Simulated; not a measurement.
# Zr2Pd6Si6, a composed functional: a self-consistent calculation at fixed positions

Program: an electronic-structure code (development build), plane waves with its own PAW datasets. The cell is strained, with displaced atoms. It was generated, and needn't be a real material.

## Input

Lengths are in Å, energies in eV and positions fractional. Keys for the starting density, mixing and convergence are left out.

```yaml
crystal:
  lattice:
    - [3.748238, 0.086716, 0.030702]
    - [1.697273, -7.845713, -0.08786]
    - [-0.056683, -0.093435, -6.811174]
  atoms:
    - { symbol: Zr, position: [0.044998, 0.975277, 0.78067] }
    - { symbol: Zr, position: [0.054347, 0.008746, 0.26548] }
    - { symbol: Pd, position: [0.173628, 0.666321, 0.442441] }
    - { symbol: Pd, position: [0.825576, 0.354002, 0.935054] }
    - { symbol: Pd, position: [0.852956, 0.334524, 0.559011] }
    - { symbol: Pd, position: [0.180691, 0.665377, 0.036549] }
    - { symbol: Pd, position: [0.693845, 0.698628, 0.778408] }
    - { symbol: Pd, position: [0.291216, 0.330451, 0.248477] }
    - { symbol: Si, position: [0.459614, 0.15459, 0.987575] }
    - { symbol: Si, position: [0.585969, 0.852639, 0.462759] }
    - { symbol: Si, position: [0.5774, 0.810036, 0.017352] }
    - { symbol: Si, position: [0.43821, 0.146148, 0.547359] }
    - { symbol: Si, position: [0.265762, 0.473343, 0.739693] }
    - { symbol: Si, position: [0.75542, 0.510063, 0.271385] }
kpoints:
  mp_grid: { grid: [5, 3, 3], shift: [0.5, 0.0, 0.5] }
magnetization:
  spin_polarized: false
scf:
  occupations: { method: fermi_dirac }
  lower_state_search: "off"
hamiltonian:
  pseudopotentials: { kind: paw }
  xc: { exchange: r2scan, correlation: pbe }
basis:
  ecutwfc: 500
```

## Result

- Free energy: -54139.9608 eV per cell, -3867.1401 eV per atom (its zero depends on the PAW datasets)
- Energy extrapolated to zero smearing: -54139.8803 eV per cell
- Valence electrons: 156
- k-points at the start of the run: 23
- Spin: not polarised

Electrons near each atom are the smooth valence density's integral over a sphere (radii in Å: Zr 1.40, Pd 1.40, Si 1.40). The spheres may overlap, only waves up to 11 Å⁻¹ are summed, and the values aren't ionic charges.

| Atom | Electrons |
|---|---|
| Zr 1 | 10.17 |
| Zr 2 | 10.17 |
| Pd 3 | 17.69 |
| Pd 4 | 17.70 |
| Pd 5 | 17.80 |
| Pd 6 | 17.97 |
| Pd 7 | 18.13 |
| Pd 8 | 17.81 |
| Si 9 | 3.80 |
| Si 10 | 3.96 |
| Si 11 | 5.43 |
| Si 12 | 3.83 |
| Si 13 | 3.73 |
| Si 14 | 3.84 |

Long-wave Fourier components of the smooth valence density, as its integral over the cell times exp(-iG·r), in electrons:

| h k l | d, Å | Re | Im |
|---|---|---|---|
| 0 1 0 | 7.881 | -27.3 | 3.51 |
| 0 0 1 | 6.809 | 4.04 | 2.64 |
| 0 1 1 | 5.220 | -12.1 | 5.17 |
| 0 1 -1 | 5.087 | 8.27 | 4.07 |
| 0 2 0 | 3.940 | -26.7 | 6.26 |
| 1 0 0 | 3.681 | 25.4 | -5.73 |
| 1 1 0 | 3.607 | 13.4 | -4.76 |
| 0 2 1 | 3.450 | 0.71 | -4.38 |
| 0 0 2 | 3.404 | 4.22 | 11.7 |
| 0 2 -1 | 3.372 | -0.47 | 2.78 |
| 1 0 -1 | 3.268 | 32.9 | 1.62 |
| 1 0 1 | 3.209 | -37.4 | 2.54 |
| 1 1 -1 | 3.199 | -25.6 | -0.44 |
| 1 1 1 | 3.176 | 26.0 | -1.05 |

This state isn't known to be the ground state.
